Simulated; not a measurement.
# HfGa2, HSE06: a self-consistent calculation at fixed positions

Program: an electronic-structure code (development build), plane waves with its own PAW datasets. The cell is a known structure type with other elements put in, at an estimated volume. It was generated, and needn't be a real material.

## Input

Lengths are in Å, energies in eV and positions fractional. Keys for the starting density, mixing and convergence are left out.

```yaml
crystal:
  lattice:
    - [1.930146, 3.343111, 0.0]
    - [-1.930146, 3.343111, 0.0]
    - [0.0, 0.0, 4.01984]
  atoms:
    - { symbol: Hf, position: [0.0, 0.0, 0.0] }
    - { symbol: Ga, position: [0.3333, 0.3334, 0.5] }
    - { symbol: Ga, position: [0.6666, 0.6667, 0.5] }
kpoints:
  mp_grid: { grid: [3, 3, 3], shift: [0, 0, 0] }
magnetization:
  spin_polarized: false
scf:
  occupations: { method: fermi_dirac }
hamiltonian:
  pseudopotentials: { kind: paw }
  xc: hse06
basis:
  ecutwfc: 420
```

## Result

The hybrid ran on the mesh above. Its free energy and density were then corrected to a 5×5×5 mesh, by adding the change that a PBE run showed between the two meshes.

- Free energy: -23289.1422 eV per cell, -7763.0474 eV per atom (its zero depends on the PAW datasets)
- Valence electrons: 52
- k-points at the start of the run: 8
- Spin: not polarised

Electrons near each atom are the smooth valence density's integral over a sphere (radii in Å: Hf 1.40, Ga 1.40). The spheres may overlap, only waves up to 11 Å⁻¹ are summed, and the values aren't ionic charges.

| Atom | Electrons |
|---|---|
| Hf 1 | 23.78 |
| Ga 2 | 12.77 |
| Ga 3 | 12.77 |

Long-wave Fourier components of the smooth valence density, as its integral over the cell times exp(-iG·r), in electrons:

| h k l | d, Å | Re | Im |
|---|---|---|---|
| 0 0 1 | 4.020 | -0.55 | 0.00 |
| 1 1 0 | 3.343 | 8.79 | 0.00 |
| 0 1 0 | 3.343 | 8.79 | 0.00 |
| 1 0 0 | 3.343 | 8.79 | 0.00 |
| 1 1 1 | 2.570 | 23.7 | 0.00 |
| 1 1 -1 | 2.570 | 23.7 | 0.00 |
| 0 1 1 | 2.570 | 23.7 | 0.00 |
| 0 1 -1 | 2.570 | 23.7 | 0.00 |
| 1 0 1 | 2.570 | 23.7 | 0.00 |
| 1 0 -1 | 2.570 | 23.7 | 0.00 |
| 0 0 2 | 2.010 | 26.1 | 0.00 |
| 1 2 0 | 1.930 | 25.0 | 0.00 |
| 2 1 0 | 1.930 | 25.0 | 0.00 |
| 1 -1 0 | 1.930 | 25.0 | 0.01 |

This state isn't known to be the ground state.
